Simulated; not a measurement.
# Bi2O2Br2, PBE: a self-consistent calculation at fixed positions

Program: an electronic-structure code (development build), plane waves with its own PAW datasets. The cell is disordered. It was generated, and needn't be a real material.

## Input

Lengths are in Å, energies in eV and positions fractional. Keys for the starting density, mixing and convergence are left out.

```yaml
crystal:
  lattice:
    - [5.870409, 0.43023, -0.56258]
    - [-0.442941, 4.633099, -0.441728]
    - [0.491227, 0.137011, 4.988244]
  atoms:
    - { symbol: Bi, position: [0.569243, 0.877225, 0.929464] }
    - { symbol: Bi, position: [0.069923, 0.800361, 0.629525] }
    - { symbol: O, position: [0.864885, 0.309169, 0.81448] }
    - { symbol: O, position: [0.899207, 0.117153, 0.248891] }
    - { symbol: Br, position: [0.205579, 0.443452, 0.100899] }
    - { symbol: Br, position: [0.545117, 0.304257, 0.482611] }
kpoints:
  mp_grid: { grid: [3, 4, 4], shift: [0.5, 0.0, 0.0] }
magnetization:
  spin_polarized: false
scf:
  occupations: { method: fermi_dirac }
  lower_state_search: "off"
hamiltonian:
  pseudopotentials: { kind: paw }
  xc: pbe
basis:
  ecutwfc: 420
```

## Result

- Free energy: -31487.6994 eV per cell, -5247.9499 eV per atom (its zero depends on the PAW datasets)
- Energy extrapolated to zero smearing: -31487.6238 eV per cell
- Valence electrons: 56
- k-points at the start of the run: 26
- Spin: not polarised

Electrons near each atom are the smooth valence density's integral over a sphere (radii in Å: Bi 1.40, O 0.95, Br 1.40). The spheres may overlap, only waves up to 11 Å⁻¹ are summed, and the values aren't ionic charges.

| Atom | Electrons |
|---|---|
| Bi 1 | 12.52 |
| Bi 2 | 12.51 |
| O 3 | 5.33 |
| O 4 | 5.33 |
| Br 5 | 5.97 |
| Br 6 | 5.94 |

Long-wave Fourier components of the smooth valence density, as its integral over the cell times exp(-iG·r), in electrons:

| h k l | d, Å | Re | Im |
|---|---|---|---|
| 1 0 0 | 5.912 | 4.47 | 3.76 |
| 0 0 1 | 5.000 | 3.70 | 9.18 |
| 0 1 0 | 4.661 | 7.23 | 3.31 |
| 1 0 1 | 3.825 | -9.27 | 5.10 |
| 1 0 -1 | 3.811 | -6.49 | 2.47 |
| 1 -1 0 | 3.683 | -7.61 | 5.95 |
| 1 1 0 | 3.638 | 4.79 | 4.96 |
| 0 1 -1 | 3.547 | 11.0 | -1.35 |
| 0 1 1 | 3.287 | -6.99 | 1.73 |
| 1 -1 1 | 3.058 | 3.35 | 11.1 |
| 1 1 -1 | 3.025 | -14.3 | -7.19 |
| 2 0 0 | 2.956 | 10.5 | -5.94 |
| 1 -1 -1 | 2.881 | -9.86 | 23.1 |
| 1 1 1 | 2.865 | -10.0 | -8.88 |

This state isn't known to be the ground state.
